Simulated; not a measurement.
# O4Re2Sn, PBE: a self-consistent calculation at fixed positions

Program: an electronic-structure code (development build), plane waves with its own PAW datasets. The cell is a known structure type with other elements put in, at an estimated volume. It was generated, and needn't be a real material.

## Input

Lengths are in Å, energies in eV and positions fractional. Keys for the starting density, mixing and convergence are left out.

```yaml
crystal:
  lattice:
    - [0.0, 3.607074, 0.0]
    - [3.607074, 0.0, 0.0]
    - [1.803537, 1.803537, -5.5978]
  atoms:
    - { symbol: O, position: [0.153, 0.153, 0.694] }
    - { symbol: O, position: [0.847, 0.847, 0.306] }
    - { symbol: Re, position: [0.353, 0.353, 0.294] }
    - { symbol: Re, position: [0.647, 0.647, 0.706] }
    - { symbol: O, position: [0.0, 0.5, 0.0] }
    - { symbol: O, position: [0.5, 0.0, 0.0] }
    - { symbol: Sn, position: [0.0, 0.0, 0.0] }
kpoints:
  mp_grid: { grid: [5, 5, 3], shift: [0.0, 0.0, 0.0] }
magnetization:
  spin_polarized: false
scf:
  occupations: { method: cold, width: 0.1429 }
  lower_state_search: "off"
hamiltonian:
  pseudopotentials: { kind: paw }
  xc: pbe
basis:
  ecutwfc: 420
```

## Result

- Free energy: -30007.8836 eV per cell, -4286.8405 eV per atom (its zero depends on the PAW datasets)
- Energy extrapolated to zero smearing: -30007.8803 eV per cell
- Valence electrons: 68
- k-points at the start of the run: 24
- Spin: not polarised

Electrons near each atom are the smooth valence density's integral over a sphere (radii in Å: O 0.95, Re 1.40, Sn 1.40). The spheres may overlap, only waves up to 11 Å⁻¹ are summed, and the values aren't ionic charges.

| Atom | Electrons |
|---|---|
| O 1 | 5.86 |
| O 2 | 5.86 |
| Re 3 | 13.30 |
| Re 4 | 13.30 |
| O 5 | 6.03 |
| O 6 | 6.03 |
| Sn 7 | 16.00 |

Long-wave Fourier components of the smooth valence density, as its integral over the cell times exp(-iG·r), in electrons:

| h k l | d, Å | Re | Im |
|---|---|---|---|
| 0 0 1 | 5.598 | 12.0 | 0.00 |
| 0 1 0 | 3.433 | 3.27 | 0.00 |
| 0 1 1 | 3.433 | 3.27 | 0.00 |
| 1 0 0 | 3.433 | 3.27 | 0.00 |
| 1 0 1 | 3.433 | 3.27 | 0.00 |
| 0 0 2 | 2.799 | -3.31 | 0.00 |
| 0 1 2 | 2.594 | 12.4 | 0.00 |
| 0 1 -1 | 2.594 | 12.4 | 0.00 |
| 1 0 2 | 2.594 | 12.4 | 0.00 |
| 1 0 -1 | 2.594 | 12.4 | 0.00 |
| 1 1 1 | 2.551 | 20.5 | 0.00 |
| 1 -1 0 | 2.551 | 20.5 | 0.00 |
| 1 1 0 | 2.321 | -6.55 | 0.00 |
| 1 1 2 | 2.321 | -6.55 | 0.00 |

This state isn't known to be the ground state.
